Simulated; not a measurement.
# B2W4, PBE: a self-consistent calculation at fixed positions

Program: an electronic-structure code (development build), plane waves with its own PAW datasets. The cell is strained, with displaced atoms. It was generated, and needn't be a real material.

## Input

Lengths are in Å, energies in eV and positions fractional. Keys for the starting density, mixing and convergence are left out.

```yaml
crystal:
  lattice:
    - [-2.665597, 2.619835, 2.397365]
    - [2.660214, -2.625504, 2.3977]
    - [2.814088, 2.773995, -2.404018]
  atoms:
    - { symbol: B, position: [0.248848, 0.23638, 0.008897] }
    - { symbol: B, position: [0.754288, 0.763792, 0.011049] }
    - { symbol: W, position: [0.647769, 0.169271, 0.823328] }
    - { symbol: W, position: [0.159103, 0.307617, 0.493238] }
    - { symbol: W, position: [0.353747, 0.847497, 0.18509] }
    - { symbol: W, position: [0.804414, 0.682065, 0.489207] }
kpoints:
  mp_grid: { grid: [5, 5, 5], shift: [0.5, 0.0, 0.5] }
magnetization:
  spin_polarized: false
scf:
  occupations: { method: fermi_dirac }
  lower_state_search: "off"
hamiltonian:
  pseudopotentials: { kind: paw }
  xc: pbe
basis:
  ecutwfc: 420
```

## Result

- Free energy: -41851.6342 eV per cell, -6975.2724 eV per atom (its zero depends on the PAW datasets)
- Energy extrapolated to zero smearing: -41851.5845 eV per cell
- Valence electrons: 62
- k-points at the start of the run: 63
- Spin: not polarised

Electrons near each atom are the smooth valence density's integral over a sphere (radii in Å: B 1.15, W 1.40). The spheres may overlap, only waves up to 11 Å⁻¹ are summed, and the values aren't ionic charges.

| Atom | Electrons |
|---|---|
| B 1 | 3.24 |
| B 2 | 3.25 |
| W 3 | 12.96 |
| W 4 | 12.97 |
| W 5 | 13.01 |
| W 6 | 13.01 |

Long-wave Fourier components of the smooth valence density, as its integral over the cell times exp(-iG·r), in electrons:

| h k l | d, Å | Re | Im |
|---|---|---|---|
| 0 0 1 | 3.947 | -7.20 | -1.52 |
| 1 -1 0 | 3.737 | -2.52 | 0.08 |
| 1 0 -1 | 3.609 | 0.37 | -0.29 |
| 0 1 0 | 3.601 | 2.95 | -0.72 |
| 0 1 -1 | 3.586 | -2.81 | 0.12 |
| 1 0 0 | 3.578 | -2.89 | 0.95 |
| 1 -1 -1 | 2.734 | -12.7 | -0.58 |
| 1 -1 1 | 2.694 | -10.6 | -1.48 |
| 1 1 -1 | 2.397 | 19.7 | 0.55 |
| 1 0 -2 | 2.215 | 13.8 | 0.47 |
| 0 1 1 | 2.210 | 13.1 | -0.42 |
| 0 1 -2 | 2.199 | -12.4 | 0.28 |
| 1 0 1 | 2.193 | -12.9 | -0.40 |
| 2 -1 -1 | 2.137 | -11.9 | -1.43 |

This state isn't known to be the ground state.
